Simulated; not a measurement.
# Ce2S2O8, PBE: a self-consistent calculation at fixed positions

Program: an electronic-structure code (development build), plane waves with its own PAW datasets. The cell is a known structure type with other elements put in, then strained and with its atoms displaced. It was generated, and needn't be a real material.

## Input

Lengths are in Å, energies in eV and positions fractional. Keys for the starting density, mixing and convergence are left out.

```yaml
crystal:
  lattice:
    - [-7.228774, 0.057327, 0.003593]
    - [0.02703, -3.555785, 3.176711]
    - [-0.030232, 3.593667, 3.219161]
  atoms:
    - { symbol: Ce, position: [0.253285, 0.327895, 0.330898] }
    - { symbol: Ce, position: [0.751895, 0.63238, 0.659951] }
    - { symbol: S, position: [0.742067, 0.165838, 0.143168] }
    - { symbol: S, position: [0.261276, 0.830443, 0.852155] }
    - { symbol: O, position: [0.744423, 0.863969, 0.176324] }
    - { symbol: O, position: [0.741459, 0.18485, 0.839906] }
    - { symbol: O, position: [0.264399, 0.162819, 0.817171] }
    - { symbol: O, position: [0.248158, 0.799842, 0.149955] }
    - { symbol: O, position: [0.931039, 0.32498, 0.32327] }
    - { symbol: O, position: [0.570905, 0.31348, 0.286059] }
    - { symbol: O, position: [0.421136, 0.705558, 0.684409] }
    - { symbol: O, position: [0.074867, 0.707326, 0.69475] }
kpoints:
  mp_grid: { grid: [3, 4, 4], shift: [0.5, 0.5, 0.0] }
magnetization:
  spin_polarized: false
scf:
  occupations: { method: fermi_dirac }
  lower_state_search: "off"
hamiltonian:
  pseudopotentials: { kind: paw }
  xc: pbe
basis:
  ecutwfc: 420
```

## Result

- Free energy: -19495.5776 eV per cell, -1624.6315 eV per atom (its zero depends on the PAW datasets)
- Energy extrapolated to zero smearing: -19495.2186 eV per cell
- Valence electrons: 84
- k-points at the start of the run: 24
- Spin: not polarised

Electrons near each atom are the smooth valence density's integral over a sphere (radii in Å: Ce 1.40, S 1.32, O 0.95). The spheres may overlap, only waves up to 11 Å⁻¹ are summed, and the values aren't ionic charges.

| Atom | Electrons |
|---|---|
| Ce 1 | 9.45 |
| Ce 2 | 9.42 |
| S 3 | 9.11 |
| S 4 | 9.07 |
| O 5 | 5.96 |
| O 6 | 5.98 |
| O 7 | 5.80 |
| O 8 | 5.97 |
| O 9 | 5.73 |
| O 10 | 5.91 |
| O 11 | 5.94 |
| O 12 | 5.79 |

Long-wave Fourier components of the smooth valence density, as its integral over the cell times exp(-iG·r), in electrons:

| h k l | d, Å | Re | Im |
|---|---|---|---|
| 1 0 0 | 7.228 | -1.44 | -0.38 |
| 0 0 1 | 4.795 | -0.27 | 0.01 |
| 0 1 0 | 4.739 | -2.49 | -0.99 |
| 1 0 1 | 4.016 | 1.58 | 0.06 |
| 1 -1 0 | 3.981 | -5.65 | -1.54 |
| 1 0 -1 | 3.975 | -4.42 | -0.06 |
| 1 1 0 | 3.945 | 3.76 | 0.17 |
| 2 0 0 | 3.614 | -25.7 | 0.50 |
| 0 1 -1 | 3.574 | 27.0 | -0.47 |
| 1 -1 1 | 3.224 | 1.01 | -0.80 |
| 0 1 1 | 3.198 | -1.97 | 0.29 |
| 1 1 -1 | 3.184 | -0.41 | 1.89 |
| 1 1 1 | 2.925 | 10.8 | 2.99 |
| 1 -1 -1 | 2.923 | -10.7 | 1.04 |

This state isn't known to be the ground state.
